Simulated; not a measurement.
# CaF4, r2SCAN50: a self-consistent calculation at fixed positions

Program: an electronic-structure code (development build), plane waves with its own PAW datasets. The system is an isolated atom, molecule or cluster in a periodic box.

## Input

Lengths are in Å, energies in eV and positions fractional. Keys for the starting density, mixing and convergence are left out.

```yaml
crystal:
  lattice:
    - [13.183034, 0.0, 0.0]
    - [0.0, 13.183034, 0.0]
    - [0.0, 0.0, 13.183034]
  atoms:
    - { symbol: Ca, position: [0.5, 0.5, 0.5] }
    - { symbol: F, position: [0.601977501, 0.601977501, 0.601977501] }
    - { symbol: F, position: [0.601977501, 0.398022499, 0.398022499] }
    - { symbol: F, position: [0.398022499, 0.601977501, 0.398022499] }
    - { symbol: F, position: [0.398022499, 0.398022499, 0.601977501] }
kpoints:
  mp_grid: { grid: [1, 1, 1], shift: [0, 0, 0] }
magnetization:
  spin_polarized: false
scf:
  occupations: { method: fermi_dirac }
hamiltonian:
  pseudopotentials: { kind: paw }
  xc: r2scan50
basis:
  ecutwfc: 500
```

## Result

- Free energy: -5046.2000 eV per cell, -1009.2400 eV per atom (its zero depends on the PAW datasets)
- Valence electrons: 38
- k-points at the start of the run: 1
- Spin: not polarised

Electrons near each atom are the smooth valence density's integral over a sphere (radii in Å: Ca 1.40, F 0.96). The spheres may overlap, only waves up to 11 Å⁻¹ are summed, and the values aren't ionic charges.

| Atom | Electrons |
|---|---|
| Ca 1 | 8.27 |
| F 2 | 6.52 |
| F 3 | 6.52 |
| F 4 | 6.52 |
| F 5 | 6.52 |

Long-wave Fourier components of the smooth valence density, as its integral over the cell times exp(-iG·r), in electrons:

| h k l | d, Å | Re | Im |
|---|---|---|---|
| 0 0 1 | 13.183 | -31.6 | 0.00 |
| 0 1 0 | 13.183 | -31.6 | 0.00 |
| 1 0 0 | 13.183 | -31.6 | 0.00 |
| 0 1 1 | 9.322 | 26.5 | 0.00 |
| 0 1 -1 | 9.322 | 26.5 | 0.00 |
| 1 0 1 | 9.322 | 26.5 | 0.00 |
| 1 0 -1 | 9.322 | 26.5 | 0.00 |
| 1 1 0 | 9.322 | 26.5 | 0.00 |
| 1 -1 0 | 9.322 | 26.5 | 0.00 |
| 1 1 1 | 7.611 | -22.5 | -5.97 |
| 1 1 -1 | 7.611 | -22.5 | 5.97 |
| 1 -1 1 | 7.611 | -22.5 | 5.97 |
| 1 -1 -1 | 7.611 | -22.5 | -5.97 |
| 0 0 2 | 6.591 | 15.7 | 0.00 |

This state isn't known to be the ground state.
